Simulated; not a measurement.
# Mg4Ni3CoGe4, PBE: a self-consistent calculation at fixed positions

Program: an electronic-structure code (development build), plane waves with its own PAW datasets. The cell is a crystal's, with a point defect. It was generated, and needn't be a real material.

## Input

Lengths are in Å, energies in eV and positions fractional. Keys for the starting density, mixing and convergence are left out.

```yaml
crystal:
  lattice:
    - [6.572656, -0.226686, 0.120356]
    - [-0.142563, 4.090469, -0.180071]
    - [0.129064, -0.307043, 7.354362]
  atoms:
    - { symbol: Mg, position: [0.0029, 0.245484, 0.677601] }
    - { symbol: Mg, position: [0.501145, 0.738922, 0.192128] }
    - { symbol: Mg, position: [0.510481, 0.262531, 0.801549] }
    - { symbol: Mg, position: [0.013067, 0.756157, 0.304937] }
    - { symbol: Ni, position: [0.356731, 0.259283, 0.447678] }
    - { symbol: Ni, position: [0.157288, 0.751517, 0.956891] }
    - { symbol: Co, position: [0.83898, 0.261484, 0.05817] }
    - { symbol: Ni, position: [0.650816, 0.750204, 0.558833] }
    - { symbol: Ge, position: [0.212758, 0.26082, 0.121034] }
    - { symbol: Ge, position: [0.28906, 0.760874, 0.630993] }
    - { symbol: Ge, position: [0.709133, 0.241453, 0.373614] }
    - { symbol: Ge, position: [0.805674, 0.745103, 0.882863] }
kpoints:
  mp_grid: { grid: [3, 5, 3], shift: [0.0, 0.0, 0.5] }
magnetization:
  spin_polarized: false
scf:
  occupations: { method: gaussian, width: 0.0169 }
  lower_state_search: "off"
hamiltonian:
  pseudopotentials: { kind: paw }
  xc: pbe
basis:
  ecutwfc: 420
```

## Result

- Free energy: -47523.7623 eV per cell, -3960.3135 eV per atom (its zero depends on the PAW datasets)
- Energy extrapolated to zero smearing: -47523.7612 eV per cell
- Valence electrons: 167
- k-points at the start of the run: 23
- Spin: not polarised

Electrons near each atom are the smooth valence density's integral over a sphere (radii in Å: Mg 1.40, Ni 1.38, Co 1.39, Ge 1.40). The spheres may overlap, only waves up to 11 Å⁻¹ are summed, and the values aren't ionic charges.

| Atom | Electrons |
|---|---|
| Mg 1 | 8.90 |
| Mg 2 | 8.95 |
| Mg 3 | 8.94 |
| Mg 4 | 8.93 |
| Ni 5 | 17.69 |
| Ni 6 | 17.75 |
| Co 7 | 16.68 |
| Ni 8 | 17.67 |
| Ge 9 | 13.11 |
| Ge 10 | 13.09 |
| Ge 11 | 13.12 |
| Ge 12 | 13.11 |

Long-wave Fourier components of the smooth valence density, as its integral over the cell times exp(-iG·r), in electrons:

| h k l | d, Å | Re | Im |
|---|---|---|---|
| 0 0 1 | 7.331 | -0.47 | -0.78 |
| 1 0 0 | 6.558 | -1.67 | -0.85 |
| 1 0 1 | 4.966 | 30.7 | -1.28 |
| 1 0 -1 | 4.813 | 31.3 | -0.84 |
| 0 1 0 | 4.072 | -2.15 | 1.08 |
| 0 1 -1 | 3.694 | 18.4 | 2.15 |
| 0 0 2 | 3.666 | 23.7 | -4.22 |
| 1 -1 0 | 3.569 | -0.51 | -2.74 |
| 0 1 1 | 3.440 | -22.1 | 3.95 |
| 1 1 0 | 3.360 | 2.65 | 2.49 |
| 1 -1 1 | 3.329 | -15.2 | -1.76 |
| 2 0 0 | 3.279 | -24.6 | -1.63 |
| 1 0 2 | 3.243 | -10.1 | -1.12 |
| 1 0 -2 | 3.158 | 11.2 | -0.84 |

This state isn't known to be the ground state.
